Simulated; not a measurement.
# O5Li5Pb, PBE: a self-consistent calculation at fixed positions

Program: an electronic-structure code (development build), plane waves with its own PAW datasets. The cell is a known structure type with other elements put in, then strained and with its atoms displaced. It was generated, and needn't be a real material.

## Input

Lengths are in Å, energies in eV and positions fractional. Keys for the starting density, mixing and convergence are left out.

```yaml
crystal:
  lattice:
    - [-0.033598, 4.178989, -0.002287]
    - [5.05466, -2.129848, -0.055009]
    - [2.067488, -0.012967, -5.488064]
  atoms:
    - { symbol: O, position: [0.521052, 0.999278, 0.932393] }
    - { symbol: O, position: [0.829463, 0.646607, 0.314867] }
    - { symbol: Li, position: [0.296398, 0.5869, 0.341373] }
    - { symbol: Pb, position: [0.999681, 0.010228, 0.001236] }
    - { symbol: Li, position: [0.722853, 0.451567, 0.626764] }
    - { symbol: O, position: [0.132895, 0.322187, 0.651652] }
    - { symbol: Li, position: [0.021189, 0.98773, 0.429622] }
    - { symbol: Li, position: [0.666151, 0.342301, 0.146621] }
    - { symbol: O, position: [0.858159, 0.677829, 0.81683] }
    - { symbol: O, position: [0.157414, 0.272542, 0.178545] }
    - { symbol: Li, position: [0.341286, 0.614169, 0.86549] }
kpoints:
  mp_grid: { grid: [5, 4, 4], shift: [0.0, 0.5, 0.5] }
magnetization:
  spin_polarized: false
scf:
  occupations: { method: methfessel_paxton, width: 0.0684 }
  lower_state_search: "off"
hamiltonian:
  pseudopotentials: { kind: paw }
  xc: pbe
basis:
  ecutwfc: 420
```

## Result

- Free energy: -15768.9463 eV per cell, -1433.5406 eV per atom (its zero depends on the PAW datasets)
- Energy extrapolated to zero smearing: -15768.9453 eV per cell
- Valence electrons: 59
- k-points at the start of the run: 40
- Spin: not polarised

Electrons near each atom are the smooth valence density's integral over a sphere (radii in Å: O 0.95, Li 1.40, Pb 1.40). The spheres may overlap, only waves up to 11 Å⁻¹ are summed, and the values aren't ionic charges.

| Atom | Electrons |
|---|---|
| O 1 | 5.65 |
| O 2 | 5.70 |
| Li 3 | 3.48 |
| Pb 4 | 12.61 |
| Li 5 | 4.08 |
| O 6 | 5.60 |
| Li 7 | 4.10 |
| Li 8 | 3.22 |
| O 9 | 5.59 |
| O 10 | 5.79 |
| Li 11 | 3.30 |

Long-wave Fourier components of the smooth valence density, as its integral over the cell times exp(-iG·r), in electrons:

| h k l | d, Å | Re | Im |
|---|---|---|---|
| 0 0 1 | 5.465 | 13.4 | 0.33 |
| 0 1 0 | 4.694 | 1.82 | -1.41 |
| 0 1 1 | 4.447 | 12.5 | 0.29 |
| 1 -1 0 | 3.840 | 14.2 | -0.23 |
| 1 0 0 | 3.796 | 15.0 | 0.95 |
| 1 -1 -1 | 3.385 | 3.47 | 4.89 |
| 1 0 1 | 3.359 | -0.26 | -1.30 |
| 0 1 -1 | 3.055 | 13.9 | -0.74 |
| 1 -1 1 | 2.945 | 0.77 | -2.95 |
| 1 0 -1 | 2.921 | 1.33 | 2.24 |
| 0 1 2 | 2.854 | -0.60 | 1.87 |
| 0 0 2 | 2.732 | -0.66 | 3.16 |
| 1 -2 -1 | 2.598 | 0.91 | 5.63 |
| 1 1 1 | 2.559 | 1.89 | -1.49 |

This state isn't known to be the ground state.
